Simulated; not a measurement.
# Rb2C6N2, a composed functional: a self-consistent calculation at fixed positions

Program: an electronic-structure code (development build), plane waves with its own PAW datasets. The cell is a known structure type with other elements put in, at an estimated volume. It was generated, and needn't be a real material.

## Input

Lengths are in Å, energies in eV and positions fractional. Keys for the starting density, mixing and convergence are left out.

```yaml
crystal:
  lattice:
    - [5.718866, 0.0, 0.0]
    - [0.0, 5.228418, 0.0]
    - [0.0, 0.0, 4.841913]
  atoms:
    - { symbol: Rb, position: [0.0, 0.5, 0.6] }
    - { symbol: Rb, position: [0.5, 0.0, 0.4] }
    - { symbol: C, position: [0.0, 0.0, 0.26] }
    - { symbol: C, position: [0.5, 0.5, 0.74] }
    - { symbol: C, position: [0.19, 0.0, 0.87] }
    - { symbol: C, position: [0.81, 0.0, 0.87] }
    - { symbol: C, position: [0.69, 0.5, 0.13] }
    - { symbol: C, position: [0.31, 0.5, 0.13] }
    - { symbol: "N", position: [0.0, 0.0, 0.0] }
    - { symbol: "N", position: [0.5, 0.5, 0.0] }
kpoints:
  mp_grid: { grid: [2, 2, 3], shift: [0, 0, 0] }
magnetization:
  spin_polarized: false
scf:
  occupations: { method: fermi_dirac, width: 0.0172 }
hamiltonian:
  pseudopotentials: { kind: paw }
  xc:
    exchange: pbe
    correlation: pbe
    exx: { coeff: 0.156, omega: 0.154 }
total_charge: 1
basis:
  ecutwfc: 420
```

## Result

The hybrid ran on the mesh above. Its free energy and density were then corrected to a 3×4×4 mesh, by adding the change that a PBE run showed between the two meshes.

- Free energy: -8790.4764 eV per cell, -879.0476 eV per atom (its zero depends on the PAW datasets)
- Valence electrons: 51
- k-points at the start of the run: 8
- Spin: not polarised

Electrons near each atom are the smooth valence density's integral over a sphere (radii in Å: Rb 1.40, C 1.06, N 1.02). The spheres may overlap, only waves up to 11 Å⁻¹ are summed, and the values aren't ionic charges.

| Atom | Electrons |
|---|---|
| Rb 1 | 7.51 |
| Rb 2 | 7.51 |
| C 3 | 4.04 |
| C 4 | 4.04 |
| C 5 | 4.09 |
| C 6 | 4.09 |
| C 7 | 4.09 |
| C 8 | 4.09 |
| N 9 | 6.36 |
| N 10 | 6.36 |

Long-wave Fourier components of the smooth valence density, as its integral over the cell times exp(-iG·r), in electrons:

| h k l | d, Å | Re | Im |
|---|---|---|---|
| 0 0 1 | 4.842 | 5.89 | 0.00 |
| 1 1 0 | 3.859 | 6.04 | 0.00 |
| 1 -1 0 | 3.859 | 6.04 | 0.00 |
| 1 0 1 | 3.695 | 0.00 | 3.64 |
| 1 0 -1 | 3.695 | 0.00 | -3.64 |
| 0 1 1 | 3.553 | 0.00 | -3.35 |
| 0 1 -1 | 3.553 | 0.00 | 3.35 |
| 1 1 1 | 3.018 | 14.9 | 0.00 |
| 1 1 -1 | 3.018 | 14.9 | 0.00 |
| 1 -1 1 | 3.018 | 14.9 | 0.00 |
| 1 -1 -1 | 3.018 | 14.9 | 0.00 |
| 2 0 0 | 2.859 | 11.5 | 0.00 |
| 0 2 0 | 2.614 | 24.7 | 0.00 |
| 2 0 1 | 2.462 | -3.18 | 0.00 |

This state isn't known to be the ground state.
